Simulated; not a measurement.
# PbCu6Pt8, r2SCAN: a self-consistent calculation at fixed positions

Program: an electronic-structure code (development build), plane waves with its own PAW datasets. The cell is a known structure type with other elements put in, then strained and with its atoms displaced. It was generated, and needn't be a real material.

## Input

Lengths are in Å, energies in eV and positions fractional. Keys for the starting density, mixing and convergence are left out.

```yaml
crystal:
  lattice:
    - [-0.159468, 5.427605, 5.246753]
    - [4.910477, -0.025648, 5.112933]
    - [4.820035, 5.203343, 0.064794]
  atoms:
    - { symbol: Pb, position: [0.992013, 0.99642, 0.007255] }
    - { symbol: Cu, position: [0.996507, 0.001802, 0.501082] }
    - { symbol: Cu, position: [0.496776, 0.500291, 0.004004] }
    - { symbol: Cu, position: [0.500197, 0.003912, 0.999808] }
    - { symbol: Cu, position: [0.009794, 0.496328, 0.496608] }
    - { symbol: Cu, position: [0.499967, 0.004239, 0.499008] }
    - { symbol: Cu, position: [0.003231, 0.499636, 0.996752] }
    - { symbol: Pt, position: [0.145583, 0.144824, 0.149541] }
    - { symbol: Pt, position: [0.436996, 0.850294, 0.857265] }
    - { symbol: Pt, position: [0.152133, 0.138664, 0.561853] }
    - { symbol: Pt, position: [0.851737, 0.44359, 0.855396] }
    - { symbol: Pt, position: [0.566326, 0.14657, 0.143468] }
    - { symbol: Pt, position: [0.852397, 0.856316, 0.858892] }
    - { symbol: Pt, position: [0.160321, 0.554541, 0.138623] }
    - { symbol: Pt, position: [0.854086, 0.859172, 0.43113] }
kpoints:
  mp_grid: { grid: [3, 3, 3], shift: [0.5, 0.5, 0.5] }
magnetization:
  spin_polarized: false
scf:
  occupations: { method: gaussian, width: 0.0102 }
  lower_state_search: "off"
hamiltonian:
  pseudopotentials: { kind: paw }
  xc: r2scan
basis:
  ecutwfc: 500
```

## Result

- Free energy: -151978.7101 eV per cell, -10131.9140 eV per atom (its zero depends on the PAW datasets)
- Energy extrapolated to zero smearing: -151978.7097 eV per cell
- Valence electrons: 272
- k-points at the start of the run: 14
- Spin: not polarised

Electrons near each atom are the smooth valence density's integral over a sphere (radii in Å: Pb 1.40, Cu 1.40, Pt 1.40). The spheres may overlap, only waves up to 11 Å⁻¹ are summed, and the values aren't ionic charges.

| Atom | Electrons |
|---|---|
| Pb 1 | 12.71 |
| Cu 2 | 20.65 |
| Cu 3 | 20.47 |
| Cu 4 | 20.39 |
| Cu 5 | 20.48 |
| Cu 6 | 20.25 |
| Cu 7 | 20.28 |
| Pt 8 | 17.65 |
| Pt 9 | 17.67 |
| Pt 10 | 17.59 |
| Pt 11 | 17.61 |
| Pt 12 | 17.79 |
| Pt 13 | 17.66 |
| Pt 14 | 17.73 |
| Pt 15 | 17.59 |

Long-wave Fourier components of the smooth valence density, as its integral over the cell times exp(-iG·r), in electrons:

| h k l | d, Å | Re | Im |
|---|---|---|---|
| 1 0 0 | 6.123 | 38.3 | -1.43 |
| 0 1 0 | 5.921 | 40.1 | -1.17 |
| 1 1 1 | 5.872 | 39.6 | 0.41 |
| 0 0 1 | 5.785 | 40.9 | -1.75 |
| 1 0 1 | 5.321 | -54.6 | 1.09 |
| 1 1 0 | 5.144 | -52.6 | 3.47 |
| 0 1 1 | 4.940 | -55.9 | 0.53 |
| 2 1 1 | 3.769 | -16.1 | -1.88 |
| 1 -1 0 | 3.711 | -14.2 | 2.97 |
| 0 1 -1 | 3.631 | -16.1 | 2.25 |
| 1 0 -1 | 3.586 | -16.1 | 0.77 |
| 1 2 1 | 3.542 | -15.1 | 2.02 |
| 1 1 2 | 3.536 | -16.0 | -0.13 |
| 2 0 1 | 3.260 | -23.6 | 2.61 |

This state isn't known to be the ground state.
